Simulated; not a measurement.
# H8Cl2N4ZnSi, r2SCAN: a self-consistent calculation at fixed positions

Program: an electronic-structure code (development build), plane waves with its own PAW datasets. The cell is a crystal's, with a point defect. It was generated, and needn't be a real material.

## Input

Lengths are in Å, energies in eV and positions fractional. Keys for the starting density, mixing and convergence are left out.

```yaml
crystal:
  lattice:
    - [4.628797, 4.116881, -0.03198]
    - [4.563885, -4.043199, -0.01691]
    - [1.15235, 0.016634, -4.108805]
  atoms:
    - { symbol: H, position: [0.319009, 0.00636, 0.454659] }
    - { symbol: H, position: [0.012983, 0.664333, 0.574395] }
    - { symbol: H, position: [0.687201, 0.009073, 0.533941] }
    - { symbol: H, position: [0.991713, 0.321487, 0.47186] }
    - { symbol: Cl, position: [0.271747, 0.278853, 0.014989] }
    - { symbol: Cl, position: [0.705764, 0.716063, 0.973134] }
    - { symbol: "N", position: [0.233918, 0.834123, 0.640574] }
    - { symbol: "N", position: [0.133121, 0.77912, 0.409082] }
    - { symbol: "N", position: [0.746184, 0.123163, 0.408747] }
    - { symbol: "N", position: [0.852005, 0.228845, 0.625074] }
    - { symbol: H, position: [0.365968, 0.721982, 0.666395] }
    - { symbol: H, position: [0.284408, 0.618129, 0.302403] }
    - { symbol: H, position: [0.636005, 0.270001, 0.3383] }
    - { symbol: H, position: [0.725131, 0.396041, 0.691911] }
    - { symbol: Zn, position: [0.020591, 0.997752, 0.999862] }
    - { symbol: Si, position: [0.609841, 0.098484, 0.871351] }
kpoints:
  mp_grid: { grid: [3, 3, 5], shift: [0.0, 0.0, 0.0] }
magnetization:
  spin_polarized: false
scf:
  occupations: { method: fermi_dirac }
  lower_state_search: "off"
hamiltonian:
  pseudopotentials: { kind: paw }
  xc: r2scan
basis:
  ecutwfc: 500
```

## Result

- Free energy: -7790.3060 eV per cell, -486.8941 eV per atom (its zero depends on the PAW datasets)
- Energy extrapolated to zero smearing: -7790.2658 eV per cell
- Valence electrons: 58
- k-points at the start of the run: 23
- Spin: not polarised

Electrons near each atom are the smooth valence density's integral over a sphere (radii in Å: H 0.66, Cl 1.28, N 1.02, Zn 1.40, Si 1.40). The spheres may overlap, only waves up to 11 Å⁻¹ are summed, and the values aren't ionic charges.

| Atom | Electrons |
|---|---|
| H 1 | 0.64 |
| H 2 | 0.82 |
| H 3 | 1.40 |
| H 4 | 0.78 |
| Cl 5 | 6.31 |
| Cl 6 | 6.27 |
| N 7 | 5.44 |
| N 8 | 5.30 |
| N 9 | 5.61 |
| N 10 | 5.35 |
| H 11 | 0.98 |
| H 12 | 0.58 |
| H 13 | 0.84 |
| H 14 | 0.67 |
| Zn 15 | 11.29 |
| Si 16 | 4.26 |

Long-wave Fourier components of the smooth valence density, as its integral over the cell times exp(-iG·r), in electrons:

| h k l | d, Å | Re | Im |
|---|---|---|---|
| 1 0 0 | 6.038 | 11.6 | 0.56 |
| 0 1 0 | 5.952 | 16.9 | -0.85 |
| 1 1 0 | 4.419 | 14.8 | 1.61 |
| 0 0 1 | 4.103 | 4.77 | 3.47 |
| 1 -1 0 | 4.080 | 3.00 | -0.64 |
| 1 0 1 | 3.741 | 1.24 | -1.54 |
| 0 1 1 | 3.709 | 3.48 | -0.18 |
| 1 1 1 | 3.529 | -2.78 | -1.11 |
| 1 0 -1 | 3.128 | 3.57 | -1.16 |
| 0 1 -1 | 3.122 | 4.03 | -0.93 |
| 2 0 0 | 3.019 | -6.82 | -5.08 |
| 0 2 0 | 2.976 | -5.78 | -1.41 |
| 1 -1 1 | 2.898 | 22.4 | -2.69 |
| 1 -1 -1 | 2.888 | 22.3 | 0.90 |

This state isn't known to be the ground state.
